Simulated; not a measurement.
# IrLuBa2O6, PBE +U: a self-consistent calculation at fixed positions

Program: an electronic-structure code (development build), plane waves with its own PAW datasets. The cell is a known structure type with other elements put in, at an estimated volume. It was generated, and needn't be a real material.

## Input

Lengths are in Å, energies in eV and positions fractional. Keys for the starting density, mixing and convergence are left out.

```yaml
crystal:
  lattice:
    - [0.0, 4.13760726, 4.13760726]
    - [4.13760726, 0.0, 4.13760726]
    - [4.13760726, 4.13760726, 0.0]
  atoms:
    - { symbol: Ir, position: [0.0, 0.0, 0.0], spin: 4.0 }
    - { symbol: Lu, position: [0.5, 0.5, 0.5] }
    - { symbol: Ba, position: [0.25, 0.25, 0.25] }
    - { symbol: Ba, position: [0.75, 0.75, 0.75] }
    - { symbol: O, position: [0.765854135, 0.234145865, 0.234145865] }
    - { symbol: O, position: [0.234145865, 0.765854135, 0.765854135] }
    - { symbol: O, position: [0.234145865, 0.765854135, 0.234145865] }
    - { symbol: O, position: [0.765854135, 0.234145865, 0.765854135] }
    - { symbol: O, position: [0.234145865, 0.234145865, 0.765854135] }
    - { symbol: O, position: [0.765854135, 0.765854135, 0.234145865] }
kpoints:
  mp_grid: { grid: [4, 4, 4], shift: [0.0, 0.0, 0.0] }
magnetization:
  spin_polarized: true
scf:
  occupations: { method: gaussian, width: 0.0509 }
hamiltonian:
  pseudopotentials: { kind: paw }
  xc: pbe
  hubbard:
    projectors: all-electron-ortho-atomic
    sites: [{ species: Ir, l: d, u_eff: 3.85 }]
basis:
  ecutwfc: 420
```

## Result

- Free energy: -41976.8814 eV per cell, -4197.6881 eV per atom (its zero depends on the PAW datasets)
- Energy extrapolated to zero smearing: -41976.8814 eV per cell
- Valence electrons: 98
- k-points at the start of the run: 36 (the crystal's symmetry wasn't imposed)
- Spin: collinear
- Total spin moment of the cell: about 2.0 μB

Electrons near each atom are the smooth valence density's integral over a sphere (radii in Å: Ir 1.40, Lu 1.40, Ba 1.40, O 0.95). The spheres may overlap, only waves up to 11 Å⁻¹ are summed, and the values aren't ionic charges. The spin moments are the program's own, from other spheres that don't overlap.

| Atom | Electrons | Spin moment, μB |
|---|---|---|
| Ir 1 | 16.88 | 0.80 |
| Lu 2 | 23.21 | 0.01 |
| Ba 3 | 7.38 | 0.01 |
| Ba 4 | 7.38 | 0.01 |
| O 5 | 5.73 | 0.11 |
| O 6 | 5.73 | 0.11 |
| O 7 | 5.73 | 0.11 |
| O 8 | 5.73 | 0.11 |
| O 9 | 5.73 | 0.11 |
| O 10 | 5.73 | 0.11 |

Eigenvalues of the Hubbard occupation matrices (spin up; spin down):

- Ir 1 5d: 0.49 0.49 0.99 0.99 0.99; 0.46 0.46 0.50 0.50 0.95

Long-wave Fourier components of the smooth valence density, as its integral over the cell times exp(-iG·r), in electrons:

| h k l | d, Å | Re | Im |
|---|---|---|---|
| 0 0 1 | 4.778 | -4.49 | 0.00 |
| 0 1 0 | 4.778 | -4.48 | 0.00 |
| 1 0 0 | 4.778 | -4.48 | 0.00 |
| 1 1 1 | 4.778 | -4.48 | 0.00 |
| 0 1 1 | 4.138 | 32.1 | 0.00 |
| 1 0 1 | 4.138 | 32.1 | 0.00 |
| 1 1 0 | 4.138 | 32.1 | 0.00 |
| 0 1 -1 | 2.926 | 24.3 | 0.00 |
| 1 0 -1 | 2.926 | 24.3 | 0.00 |
| 1 1 2 | 2.926 | 24.3 | 0.00 |
| 1 2 1 | 2.926 | 24.4 | 0.00 |
| 1 -1 0 | 2.926 | 24.4 | 0.00 |
| 2 1 1 | 2.926 | 24.4 | 0.00 |
| 0 1 2 | 2.495 | -8.12 | 0.00 |

This state isn't known to be the ground state.
